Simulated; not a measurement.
# SnK2I6, r2SCAN: a self-consistent calculation at fixed positions

Program: an electronic-structure code (development build), plane waves with its own PAW datasets. The cell is a known structure type with other elements put in, then strained and with its atoms displaced. It was generated, and needn't be a real material.

## Input

Lengths are in Å, energies in eV and positions fractional. Keys for the starting density, mixing and convergence are left out.

```yaml
crystal:
  lattice:
    - [-0.127803, 5.749337, 5.789721]
    - [5.544108, 0.026429, 5.635489]
    - [5.649471, 5.700468, -0.078933]
  atoms:
    - { symbol: Sn, position: [0.024624, 0.004779, 0.999481] }
    - { symbol: K, position: [0.248924, 0.262937, 0.224617] }
    - { symbol: K, position: [0.744379, 0.727927, 0.765815] }
    - { symbol: I, position: [0.738164, 0.245427, 0.259626] }
    - { symbol: I, position: [0.247421, 0.739827, 0.253048] }
    - { symbol: I, position: [0.223117, 0.742398, 0.761106] }
    - { symbol: I, position: [0.752229, 0.242971, 0.754887] }
    - { symbol: I, position: [0.231929, 0.275981, 0.729716] }
    - { symbol: I, position: [0.762605, 0.760451, 0.226632] }
kpoints:
  mp_grid: { grid: [3, 3, 3], shift: [0.0, 0.5, 0.0] }
magnetization:
  spin_polarized: false
scf:
  occupations: { method: fermi_dirac }
  lower_state_search: "off"
hamiltonian:
  pseudopotentials: { kind: paw }
  xc: r2scan
basis:
  ecutwfc: 500
```

## Result

- Free energy: -54299.9723 eV per cell, -6033.3303 eV per atom (its zero depends on the PAW datasets)
- Energy extrapolated to zero smearing: -54299.9618 eV per cell
- Valence electrons: 134
- k-points at the start of the run: 14
- Spin: not polarised

Electrons near each atom are the smooth valence density's integral over a sphere (radii in Å: Sn 1.40, K 1.40, I 1.40). The spheres may overlap, only waves up to 11 Å⁻¹ are summed, and the values aren't ionic charges.

| Atom | Electrons |
|---|---|
| Sn 1 | 12.12 |
| K 2 | 7.77 |
| K 3 | 7.77 |
| I 4 | 15.11 |
| I 5 | 15.13 |
| I 6 | 15.12 |
| I 7 | 15.11 |
| I 8 | 15.12 |
| I 9 | 15.12 |

Long-wave Fourier components of the smooth valence density, as its integral over the cell times exp(-iG·r), in electrons:

| h k l | d, Å | Re | Im |
|---|---|---|---|
| 1 0 0 | 6.717 | 16.6 | -1.45 |
| 0 0 1 | 6.642 | 14.7 | 0.14 |
| 1 1 1 | 6.520 | 12.3 | -2.03 |
| 0 1 0 | 6.480 | 8.32 | -0.25 |
| 1 1 0 | 5.748 | 25.7 | 6.17 |
| 1 0 1 | 5.711 | 25.5 | 4.26 |
| 0 1 1 | 5.657 | 25.9 | 1.11 |
| 1 0 -1 | 4.117 | -2.40 | -2.74 |
| 2 1 1 | 4.078 | -3.90 | 1.07 |
| 1 -1 0 | 4.026 | -3.38 | 1.12 |
| 0 1 -1 | 4.025 | -2.57 | 6.47 |
| 1 1 2 | 4.012 | -3.59 | 3.06 |
| 1 2 1 | 3.952 | -3.03 | -0.15 |
| 2 1 0 | 3.513 | 10.0 | -1.91 |

This state isn't known to be the ground state.
